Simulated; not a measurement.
# S4GeP, PBEsol with spin-orbit coupling: a self-consistent calculation at fixed positions

Program: an electronic-structure code (development build), plane waves with its own PAW datasets. The cell is a known structure type with other elements put in, at an estimated volume, with no exact symmetry. It was generated, and needn't be a real material.

## Input

Lengths are in Å, energies in eV and positions fractional. Keys for the starting density, mixing and convergence are left out.

```yaml
crystal:
  lattice:
    - [0.09958689, 5.5807238, -0.01208497]
    - [5.35536607, 0.09958689, 0.00062083]
    - [2.72697645, 2.84988967, -4.53388509]
  atoms:
    - { symbol: S, position: [0.365032, 0.431633, 0.740185] }
    - { symbol: S, position: [0.570485, 0.106601, 0.261412] }
    - { symbol: S, position: [0.894416, 0.824266, 0.739365] }
    - { symbol: S, position: [0.179555, 0.642191, 0.248449] }
    - { symbol: Ge, position: [0.985325, 0.996518, 0.00598] }
    - { symbol: P, position: [0.252385, 0.754023, 0.490324] }
kpoints:
  mp_grid: { grid: [4, 4, 4], shift: [0.5, 0.0, 0.5] }
magnetization:
  noncollinear: true
  spin_orbit: true
scf:
  occupations: { method: fermi_dirac }
hamiltonian:
  pseudopotentials: { kind: paw_fr }
  xc: pbesol
basis:
  ecutwfc: 420
```

## Result

- Free energy: -8533.9144 eV per cell, -1422.3191 eV per atom (its zero depends on the PAW datasets)
- Energy extrapolated to zero smearing: -8533.8693 eV per cell
- Valence electrons: 43
- k-points at the start of the run: 32
- Spin: spinor wavefunctions, with every site's spin moment under 0.01 μB

Electrons near each atom are the smooth valence density's integral over a sphere (radii in Å: S 1.32, Ge 1.40, P 1.39). The spheres may overlap, only waves up to 11 Å⁻¹ are summed, and the values aren't ionic charges.

| Atom | Electrons |
|---|---|
| S 1 | 5.41 |
| S 2 | 5.46 |
| S 3 | 5.47 |
| S 4 | 5.44 |
| Ge 5 | 12.91 |
| P 6 | 5.85 |

Long-wave Fourier components of the smooth valence density, as its integral over the cell times exp(-iG·r), in electrons:

| h k l | d, Å | Re | Im |
|---|---|---|---|
| 1 0 1 | 4.758 | 10.2 | 6.18 |
| 1 0 0 | 4.740 | 10.0 | -4.67 |
| 0 1 0 | 4.609 | 10.3 | 5.96 |
| 0 1 1 | 4.607 | 10.1 | -5.73 |
| 0 0 1 | 4.528 | 7.55 | -0.56 |
| 1 1 1 | 3.934 | 7.86 | 0.47 |
| 1 -1 0 | 3.794 | 7.75 | 0.68 |
| 1 1 2 | 2.974 | 11.3 | -9.21 |
| 1 1 0 | 2.966 | 11.3 | 10.5 |
| 1 -1 1 | 2.913 | 10.9 | 9.71 |
| 1 -1 -1 | 2.903 | 10.7 | -8.23 |
| 2 0 1 | 2.789 | 2.46 | 1.48 |
| 0 2 1 | 2.676 | 3.00 | 0.07 |
| 1 0 2 | 2.660 | 9.54 | 0.06 |

This state isn't known to be the ground state.
